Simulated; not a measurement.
# In4Sr2As4, a composed functional: a self-consistent calculation at fixed positions

Program: an electronic-structure code (development build), plane waves with its own PAW datasets. The cell is disordered. It was generated, and needn't be a real material.

## Input

Lengths are in Å, energies in eV and positions fractional. Keys for the starting density, mixing and convergence are left out.

```yaml
crystal:
  lattice:
    - [7.406853, -0.560608, 0.742441]
    - [1.207856, 5.994463, -2.062618]
    - [0.880818, -0.130875, 6.50479]
  atoms:
    - { symbol: In, position: [0.870721, 0.035589, 0.98386] }
    - { symbol: In, position: [0.102955, 0.757257, 0.159518] }
    - { symbol: In, position: [0.93799, 0.431741, 0.83565] }
    - { symbol: In, position: [0.595167, 0.731538, 0.849332] }
    - { symbol: Sr, position: [0.45144, 0.335031, 0.056733] }
    - { symbol: Sr, position: [0.632184, 0.841027, 0.373311] }
    - { symbol: As, position: [0.049433, 0.263157, 0.316529] }
    - { symbol: As, position: [0.262766, 0.731034, 0.693514] }
    - { symbol: As, position: [0.66856, 0.361436, 0.436833] }
    - { symbol: As, position: [0.313244, 0.276183, 0.546408] }
kpoints:
  mp_grid: { grid: [3, 3, 3], shift: [0.0, 0.0, 0.5] }
magnetization:
  spin_polarized: false
scf:
  occupations: { method: fermi_dirac, width: 0.1033 }
  lower_state_search: "off"
hamiltonian:
  pseudopotentials: { kind: paw }
  xc: { exchange: r2scan, correlation: pbe }
basis:
  ecutwfc: 500
```

## Result

- Free energy: -49013.3073 eV per cell, -4901.3307 eV per atom (its zero depends on the PAW datasets)
- Energy extrapolated to zero smearing: -49013.2353 eV per cell
- Valence electrons: 132
- k-points at the start of the run: 14
- Spin: not polarised

Electrons near each atom are the smooth valence density's integral over a sphere (radii in Å: In 1.40, Sr 1.40, As 1.40). The spheres may overlap, only waves up to 11 Å⁻¹ are summed, and the values aren't ionic charges.

| Atom | Electrons |
|---|---|
| In 1 | 11.40 |
| In 2 | 11.37 |
| In 3 | 11.34 |
| In 4 | 11.45 |
| Sr 5 | 8.01 |
| Sr 6 | 8.03 |
| As 7 | 13.90 |
| As 8 | 13.84 |
| As 9 | 13.99 |
| As 10 | 13.92 |

Long-wave Fourier components of the smooth valence density, as the integral over the cell of the density times exp(-iG·r), in electrons:

| h k l | d, Å | Re | Im |
|---|---|---|---|
| 1 0 0 | 7.155 | 4.71 | -2.70 |
| 0 1 0 | 6.047 | -13.3 | -8.60 |
| 0 0 1 | 6.004 | -4.31 | 0.88 |
| 1 0 1 | 5.381 | 19.7 | 0.71 |
| 0 1 -1 | 5.245 | 26.8 | 27.2 |
| 1 1 0 | 5.060 | 7.69 | -4.31 |
| 1 -1 1 | 4.430 | -6.29 | -1.84 |
| 1 -1 0 | 4.275 | 0.90 | 10.0 |
| 1 0 -1 | 4.082 | 8.63 | 20.2 |
| 1 1 -1 | 4.055 | 0.68 | 8.81 |
| 1 1 1 | 3.706 | 12.6 | 5.40 |
| 0 1 1 | 3.680 | -7.13 | 11.2 |
| 2 0 0 | 3.577 | -0.41 | -10.5 |
| 2 0 1 | 3.527 | 0.31 | -1.59 |

This state isn't known to be the ground state.
